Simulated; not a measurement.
# Ba3In2O6, PBE: a self-consistent calculation at fixed positions

Program: an electronic-structure code (development build), plane waves with its own PAW datasets. The cell is strained, with displaced atoms. It was generated, and needn't be a real material.

## Input

Lengths are in Å, energies in eV and positions fractional. Keys for the starting density, mixing and convergence are left out.

```yaml
crystal:
  lattice:
    - [0.023959, 4.159382, -0.072044]
    - [4.104302, 0.023959, 0.08304]
    - [1.849335, 2.278024, -10.757302]
  atoms:
    - { symbol: Ba, position: [0.457794, 0.46269, 0.009105] }
    - { symbol: In, position: [0.172032, 0.121265, 0.803139] }
    - { symbol: In, position: [0.821814, 0.890652, 0.215271] }
    - { symbol: O, position: [0.185623, 0.215279, 0.601578] }
    - { symbol: O, position: [0.817823, 0.792395, 0.396485] }
    - { symbol: Ba, position: [0.678668, 0.688186, 0.642858] }
    - { symbol: Ba, position: [0.300806, 0.314697, 0.34316] }
    - { symbol: O, position: [0.095072, 0.610322, 0.800013] }
    - { symbol: O, position: [0.5743, 0.115446, 0.83327] }
    - { symbol: O, position: [0.935498, 0.425864, 0.154076] }
    - { symbol: O, position: [0.433091, 0.908631, 0.156137] }
kpoints:
  mp_grid: { grid: [5, 5, 2], shift: [0.0, 0.0, 0.5] }
magnetization:
  spin_polarized: false
scf:
  occupations: { method: fermi_dirac }
  lower_state_search: "off"
hamiltonian:
  pseudopotentials: { kind: paw }
  xc: pbe
basis:
  ecutwfc: 420
```

## Result

- Free energy: -32454.0302 eV per cell, -2950.3664 eV per atom (its zero depends on the PAW datasets)
- Energy extrapolated to zero smearing: -32454.0257 eV per cell
- Valence electrons: 92
- k-points at the start of the run: 25
- Spin: not polarised

Electrons near each atom are the smooth valence density's integral over a sphere (radii in Å: Ba 1.40, In 1.40, O 0.95). The spheres may overlap, only waves up to 11 Å⁻¹ are summed, and the values aren't ionic charges.

| Atom | Electrons |
|---|---|
| Ba 1 | 7.51 |
| In 2 | 12.25 |
| In 3 | 12.10 |
| O 4 | 5.56 |
| O 5 | 5.62 |
| Ba 6 | 7.42 |
| Ba 7 | 7.42 |
| O 8 | 5.70 |
| O 9 | 5.80 |
| O 10 | 5.69 |
| O 11 | 5.75 |

Long-wave Fourier components of the smooth valence density, as its integral over the cell times exp(-iG·r), in electrons:

| h k l | d, Å | Re | Im |
|---|---|---|---|
| 0 0 1 | 10.751 | 6.97 | -0.35 |
| 0 0 2 | 5.376 | -23.6 | -1.44 |
| 1 0 1 | 4.109 | 9.29 | -2.08 |
| 0 1 0 | 4.059 | 6.52 | -1.42 |
| 1 0 0 | 4.055 | 3.04 | -2.23 |
| 0 1 1 | 3.999 | 9.47 | -3.36 |
| 1 0 2 | 3.652 | -3.32 | 0.27 |
| 0 1 -1 | 3.624 | -10.6 | -1.93 |
| 0 0 3 | 3.584 | -14.7 | -2.34 |
| 1 0 -1 | 3.543 | -18.4 | -1.90 |
| 0 1 2 | 3.499 | -6.57 | 1.11 |
| 1 0 3 | 3.043 | -13.3 | -1.19 |
| 0 1 -2 | 3.030 | -14.5 | -4.50 |
| 1 1 1 | 2.938 | 13.2 | 2.03 |

This state isn't known to be the ground state.
